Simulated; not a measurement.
# Pt3Er3In3, PBE: a self-consistent calculation at fixed positions

Program: an electronic-structure code (development build), plane waves with its own PAW datasets. The cell is strained, with displaced atoms. It was generated, and needn't be a real material.

## Input

Lengths are in Å, energies in eV and positions fractional. Keys for the starting density, mixing and convergence are left out.

```yaml
crystal:
  lattice:
    - [7.563058, 0.061262, -0.010668]
    - [-3.728475, 6.609433, 0.064833]
    - [-0.005342, 0.034401, 3.81378]
  atoms:
    - { symbol: Pt, position: [0.337458, 0.689837, 0.996136] }
    - { symbol: Pt, position: [0.66565, 0.336513, 0.007516] }
    - { symbol: Er, position: [0.614355, 0.008965, 0.483999], spin: 3.0 }
    - { symbol: Er, position: [0.397517, 0.396427, 0.470217], spin: -3.0 }
    - { symbol: Er, position: [0.010889, 0.576749, 0.520057], spin: 3.0 }
    - { symbol: Pt, position: [0.979229, 0.978352, 0.536069] }
    - { symbol: In, position: [0.217041, 0.986359, 0.997473] }
    - { symbol: In, position: [0.755178, 0.74355, 0.023045] }
    - { symbol: In, position: [0.987391, 0.263701, 0.013664] }
kpoints:
  mp_grid: { grid: [3, 3, 5], shift: [0.5, 0.5, 0.0] }
magnetization:
  spin_polarized: true
scf:
  occupations: { method: fermi_dirac, width: 0.1095 }
hamiltonian:
  pseudopotentials: { kind: paw }
  xc: pbe
basis:
  ecutwfc: 420
```

## Result

- Free energy: -90631.7411 eV per cell, -10070.1935 eV per atom (its zero depends on the PAW datasets)
- Energy extrapolated to zero smearing: -90631.4692 eV per cell
- Valence electrons: 159
- k-points at the start of the run: 23
- Spin: collinear
- Total spin moment of the cell: about 2.6 μB

Electrons near each atom are the smooth valence density's integral over a sphere (radii in Å: Pt 1.40, Er 1.40, In 1.40). The spheres may overlap, only waves up to 11 Å⁻¹ are summed, and the values aren't ionic charges. The spin moments are the program's own, from other spheres that don't overlap.

| Atom | Electrons | Spin moment, μB |
|---|---|---|
| Pt 1 | 17.01 | 0.01 |
| Pt 2 | 17.04 | 0.00 |
| Er 3 | 19.98 | 2.57 |
| Er 4 | 19.92 | -2.56 |
| Er 5 | 20.01 | 2.57 |
| Pt 6 | 17.27 | 0.00 |
| In 7 | 11.69 | 0.00 |
| In 8 | 11.71 | 0.00 |
| In 9 | 11.67 | 0.00 |

Long-wave Fourier components of the smooth valence density, as its integral over the cell times exp(-iG·r), in electrons:

| h k l | d, Å | Re | Im |
|---|---|---|---|
| 0 1 0 | 6.639 | -1.92 | 0.47 |
| 1 0 0 | 6.617 | 2.53 | 3.20 |
| 1 -1 0 | 6.526 | -4.32 | 1.80 |
| 1 1 0 | 3.847 | 10.7 | 19.4 |
| 0 0 1 | 3.813 | -8.59 | -1.96 |
| 1 -2 0 | 3.793 | 12.8 | 14.3 |
| 2 -1 0 | 3.781 | 3.45 | -13.5 |
| 0 1 1 | 3.333 | -8.04 | 5.04 |
| 0 2 0 | 3.319 | 17.3 | 8.19 |
| 1 0 1 | 3.313 | -4.05 | 6.83 |
| 1 -1 -1 | 3.309 | -7.44 | -3.02 |
| 2 0 0 | 3.309 | 14.2 | -0.78 |
| 1 0 -1 | 3.295 | -6.40 | -8.10 |
| 0 1 -1 | 3.281 | -1.22 | 0.79 |

This state isn't known to be the ground state. An open f shell has many self-consistent states, and a run often ends in a higher one.
